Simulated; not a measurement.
# FeAs, r2SCAN: a self-consistent calculation at fixed positions

Program: an electronic-structure code (development build), plane waves with its own PAW datasets. The cell is a known structure type with other elements put in, at an estimated volume. It was generated, and needn't be a real material.

## Input

Lengths are in Å, energies in eV and positions fractional. Keys for the starting density, mixing and convergence are left out.

```yaml
crystal:
  lattice:
    - [0.0, 2.65422855, 2.65422855]
    - [2.65422855, 0.0, 2.65422855]
    - [2.65422855, 2.65422855, 0.0]
  atoms:
    - { symbol: Fe, position: [0.0, 0.0, 0.0], spin: 5.0 }
    - { symbol: As, position: [0.5, 0.5, 0.5] }
kpoints:
  mp_grid: { grid: [6, 6, 6], shift: [0.0, 0.0, 0.0] }
magnetization:
  spin_polarized: true
scf:
  occupations: { method: fermi_dirac }
hamiltonian:
  pseudopotentials: { kind: paw }
  xc: r2scan
basis:
  ecutwfc: 500
```

## Result

- Free energy: -9349.8468 eV per cell, -4674.9234 eV per atom (its zero depends on the PAW datasets)
- Energy extrapolated to zero smearing: -9349.8068 eV per cell
- Valence electrons: 31
- k-points at the start of the run: 112 (the crystal's symmetry wasn't imposed)
- Spin: collinear
- Total spin moment of the cell: about 3.2 μB

Electrons near each atom are the smooth valence density's integral over a sphere (radii in Å: Fe 1.40, As 1.40). The spheres may overlap, only waves up to 11 Å⁻¹ are summed, and the values aren't ionic charges. The spin moments are the program's own, from other spheres that don't overlap.

| Atom | Electrons | Spin moment, μB |
|---|---|---|
| Fe 1 | 15.17 | 3.21 |
| As 2 | 14.10 | -0.09 |

Long-wave Fourier components of the smooth valence density, as its integral over the cell times exp(-iG·r), in electrons:

| h k l | d, Å | Re | Im |
|---|---|---|---|
| 0 0 1 | 3.065 | 1.28 | 0.00 |
| 0 1 0 | 3.065 | 1.27 | 0.00 |
| 1 0 0 | 3.065 | 1.23 | 0.00 |
| 1 1 1 | 3.065 | 1.27 | 0.00 |
| 0 1 1 | 2.654 | 19.7 | 0.00 |
| 1 0 1 | 2.654 | 19.7 | 0.00 |
| 1 1 0 | 2.654 | 19.7 | 0.00 |
| 0 1 -1 | 1.877 | 14.6 | 0.00 |
| 1 0 -1 | 1.877 | 14.5 | 0.00 |
| 1 1 2 | 1.877 | 14.6 | 0.00 |
| 1 2 1 | 1.877 | 14.6 | 0.00 |
| 1 -1 0 | 1.877 | 14.5 | 0.00 |
| 2 1 1 | 1.877 | 14.5 | 0.00 |
| 1 1 -1 | 1.601 | 1.05 | 0.00 |

This state isn't known to be the ground state.
